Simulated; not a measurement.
# Cu2Na2Mg2, ωPBEh: a self-consistent calculation at fixed positions

Program: an electronic-structure code (development build), plane waves with its own PAW datasets. The cell is a known structure type with other elements put in, at an estimated volume. It was generated, and needn't be a real material.

## Input

Lengths are in Å, energies in eV and positions fractional. Keys for the starting density, mixing and convergence are left out.

```yaml
crystal:
  lattice:
    - [3.951835, 0.0, 0.0]
    - [0.0, 3.951835, 0.0]
    - [0.0, 0.0, 6.223566]
  atoms:
    - { symbol: Cu, position: [0.0, 0.0, 0.0] }
    - { symbol: Cu, position: [0.5, 0.5, 0.0] }
    - { symbol: Na, position: [0.5, 0.0, 0.665] }
    - { symbol: Na, position: [0.0, 0.5, 0.335] }
    - { symbol: Mg, position: [0.5, 0.0, 0.25] }
    - { symbol: Mg, position: [0.0, 0.5, 0.75] }
kpoints:
  mp_grid: { grid: [3, 3, 2], shift: [0, 0, 0] }
magnetization:
  spin_polarized: false
scf:
  occupations: { method: fermi_dirac }
hamiltonian:
  pseudopotentials: { kind: paw }
  xc: wpbeh
basis:
  ecutwfc: 420
```

## Result

The hybrid ran on the mesh above. Its free energy and density were then corrected to a 5×5×3 mesh, by adding the change that a PBE run showed between the two meshes.

- Free energy: -20069.4922 eV per cell, -3344.9154 eV per atom (its zero depends on the PAW datasets)
- Valence electrons: 76
- k-points at the start of the run: 6
- Spin: not polarised

Electrons near each atom are the smooth valence density's integral over a sphere (radii in Å: Cu 1.40, Na 1.40, Mg 1.40). The spheres may overlap, only waves up to 11 Å⁻¹ are summed, and the values aren't ionic charges.

| Atom | Electrons |
|---|---|
| Cu 1 | 18.58 |
| Cu 2 | 18.58 |
| Na 3 | 8.56 |
| Na 4 | 8.56 |
| Mg 5 | 9.20 |
| Mg 6 | 9.20 |

Long-wave Fourier components of the smooth valence density, as its integral over the cell times exp(-iG·r), in electrons:

| h k l | d, Å | Re | Im |
|---|---|---|---|
| 0 0 1 | 6.224 | 27.3 | 0.00 |
| 0 1 1 | 3.336 | 0.00 | -2.87 |
| 0 1 -1 | 3.336 | 0.00 | 2.87 |
| 1 0 1 | 3.336 | 0.00 | 2.87 |
| 1 0 -1 | 3.336 | 0.00 | -2.87 |
| 0 0 2 | 3.112 | 8.79 | 0.00 |
| 1 1 0 | 2.794 | 1.71 | 0.00 |
| 1 -1 0 | 2.794 | 1.71 | 0.00 |
| 1 1 1 | 2.549 | 33.0 | 0.00 |
| 1 1 -1 | 2.549 | 33.0 | 0.00 |
| 1 -1 1 | 2.549 | 33.0 | 0.00 |
| 1 -1 -1 | 2.549 | 33.0 | 0.00 |
| 0 1 2 | 2.445 | 0.00 | -10.6 |
| 0 1 -2 | 2.445 | 0.00 | 10.6 |

This state isn't known to be the ground state.
